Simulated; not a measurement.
# BrI2NCa6, revPBE: a self-consistent calculation at fixed positions

Program: an electronic-structure code (development build), plane waves with its own PAW datasets. The cell is a known structure type with other elements put in, at an estimated volume. It was generated, and needn't be a real material.

## Input

Lengths are in Å, energies in eV and positions fractional. Keys for the starting density, mixing and convergence are left out.

```yaml
crystal:
  lattice:
    - [0.0, 5.239107, 5.239107]
    - [5.239107, 0.0, 5.239107]
    - [5.239107, 5.239107, 0.0]
  atoms:
    - { symbol: Br, position: [0.0, 0.0, 0.0] }
    - { symbol: I, position: [0.75, 0.75, 0.75] }
    - { symbol: I, position: [0.25, 0.25, 0.25] }
    - { symbol: "N", position: [0.5, 0.5, 0.5] }
    - { symbol: Ca, position: [0.6834, 0.3166, 0.6834] }
    - { symbol: Ca, position: [0.6834, 0.3166, 0.3166] }
    - { symbol: Ca, position: [0.3166, 0.6834, 0.3166] }
    - { symbol: Ca, position: [0.3166, 0.6834, 0.6834] }
    - { symbol: Ca, position: [0.6834, 0.6834, 0.3166] }
    - { symbol: Ca, position: [0.3166, 0.3166, 0.6834] }
kpoints:
  mp_grid: { grid: [3, 3, 3], shift: [0.0, 0.0, 0.0] }
magnetization:
  spin_polarized: false
scf:
  occupations: { method: fermi_dirac }
  lower_state_search: "off"
hamiltonian:
  pseudopotentials: { kind: paw }
  xc: revpbe
basis:
  ecutwfc: 420
```

## Result

- Free energy: -29125.6768 eV per cell, -2912.5677 eV per atom (its zero depends on the PAW datasets)
- Energy extrapolated to zero smearing: -29125.4507 eV per cell
- Valence electrons: 106
- k-points at the start of the run: 4
- Spin: not polarised

Electrons near each atom are the smooth valence density's integral over a sphere (radii in Å: Br 1.40, I 1.40, N 1.02, Ca 1.40). The spheres may overlap, only waves up to 11 Å⁻¹ are summed, and the values aren't ionic charges.

| Atom | Electrons |
|---|---|
| Br 1 | 6.09 |
| I 2 | 15.02 |
| I 3 | 15.02 |
| N 4 | 5.66 |
| Ca 5 | 9.13 |
| Ca 6 | 9.13 |
| Ca 7 | 9.13 |
| Ca 8 | 9.13 |
| Ca 9 | 9.13 |
| Ca 10 | 9.13 |

Long-wave Fourier components of the smooth valence density, as its integral over the cell times exp(-iG·r), in electrons:

| h k l | d, Å | Re | Im |
|---|---|---|---|
| 0 0 1 | 6.050 | -19.5 | 0.00 |
| 0 1 0 | 6.050 | -19.5 | 0.00 |
| 1 0 0 | 6.050 | -19.5 | 0.00 |
| 1 1 1 | 6.050 | -19.5 | 0.00 |
| 0 1 1 | 5.239 | 2.92 | 0.00 |
| 1 0 1 | 5.239 | 2.92 | 0.00 |
| 1 1 0 | 5.239 | 2.92 | 0.00 |
| 0 1 -1 | 3.705 | 27.5 | 0.00 |
| 1 0 -1 | 3.705 | 27.5 | 0.00 |
| 1 1 2 | 3.705 | 27.5 | 0.00 |
| 1 -1 0 | 3.705 | 27.5 | 0.00 |
| 1 2 1 | 3.705 | 27.5 | 0.00 |
| 2 1 1 | 3.705 | 27.5 | 0.00 |
| 0 1 2 | 3.159 | 0.97 | 0.00 |

This state isn't known to be the ground state.
